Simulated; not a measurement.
# Rb2SnI6, r2SCAN: a self-consistent calculation at fixed positions

Program: an electronic-structure code (development build), plane waves with its own PAW datasets. The cell is a known structure type with other elements put in, at an estimated volume. It was generated, and needn't be a real material.

## Input

Lengths are in Å, energies in eV and positions fractional. Keys for the starting density, mixing and convergence are left out.

```yaml
crystal:
  lattice:
    - [0.0, 5.646082, 5.646082]
    - [5.646082, 0.0, 5.646082]
    - [5.646082, 5.646082, 0.0]
  atoms:
    - { symbol: Rb, position: [0.25, 0.25, 0.25], spin: 0.1111 }
    - { symbol: Rb, position: [0.75, 0.75, 0.75], spin: 0.1111 }
    - { symbol: Sn, position: [0.0, 0.0, 0.0], spin: 0.1111 }
    - { symbol: I, position: [0.76, 0.24, 0.24], spin: 0.1111 }
    - { symbol: I, position: [0.24, 0.76, 0.24], spin: 0.1111 }
    - { symbol: I, position: [0.24, 0.76, 0.76], spin: 0.1111 }
    - { symbol: I, position: [0.76, 0.24, 0.76], spin: 0.1111 }
    - { symbol: I, position: [0.24, 0.24, 0.76], spin: 0.1111 }
    - { symbol: I, position: [0.76, 0.76, 0.24], spin: 0.1111 }
kpoints:
  mp_grid: { grid: [3, 3, 3], shift: [0.0, 0.0, 0.0] }
magnetization:
  spin_polarized: true
scf:
  occupations: { method: fermi_dirac, width: 0.0979 }
hamiltonian:
  pseudopotentials: { kind: paw }
  xc: r2scan
basis:
  ecutwfc: 500
total_charge: -1.0
```

## Result

- Free energy: -57764.4254 eV per cell, -6418.2695 eV per atom (its zero depends on the PAW datasets)
- Energy extrapolated to zero smearing: -57764.3943 eV per cell
- Valence electrons: 135
- k-points at the start of the run: 4
- Spin: collinear, with every site's spin moment under 0.01 μB

Electrons near each atom are the smooth valence density's integral over a sphere (radii in Å: Rb 1.40, Sn 1.40, I 1.40). The spheres may overlap, only waves up to 11 Å⁻¹ are summed, and the values aren't ionic charges.

| Atom | Electrons |
|---|---|
| Rb 1 | 7.45 |
| Rb 2 | 7.45 |
| Sn 3 | 12.50 |
| I 4 | 15.23 |
| I 5 | 15.23 |
| I 6 | 15.23 |
| I 7 | 15.23 |
| I 8 | 15.23 |
| I 9 | 15.23 |

Long-wave Fourier components of the smooth valence density, as its integral over the cell times exp(-iG·r), in electrons:

| h k l | d, Å | Re | Im |
|---|---|---|---|
| 0 0 1 | 6.519 | 17.7 | 0.00 |
| 0 1 0 | 6.519 | 17.7 | 0.00 |
| 1 0 0 | 6.519 | 17.7 | 0.00 |
| 1 1 1 | 6.519 | 17.7 | 0.00 |
| 0 1 1 | 5.646 | 27.1 | 0.00 |
| 1 0 1 | 5.646 | 27.1 | 0.00 |
| 1 1 0 | 5.646 | 27.1 | 0.00 |
| 1 2 1 | 3.992 | -3.66 | 0.00 |
| 2 1 1 | 3.992 | -3.66 | 0.00 |
| 0 1 -1 | 3.992 | -3.66 | 0.00 |
| 1 0 -1 | 3.992 | -3.66 | 0.00 |
| 1 1 2 | 3.992 | -3.66 | 0.00 |
| 1 -1 0 | 3.992 | -3.66 | 0.00 |
| 0 1 2 | 3.405 | 7.56 | 0.00 |

This state isn't known to be the ground state.
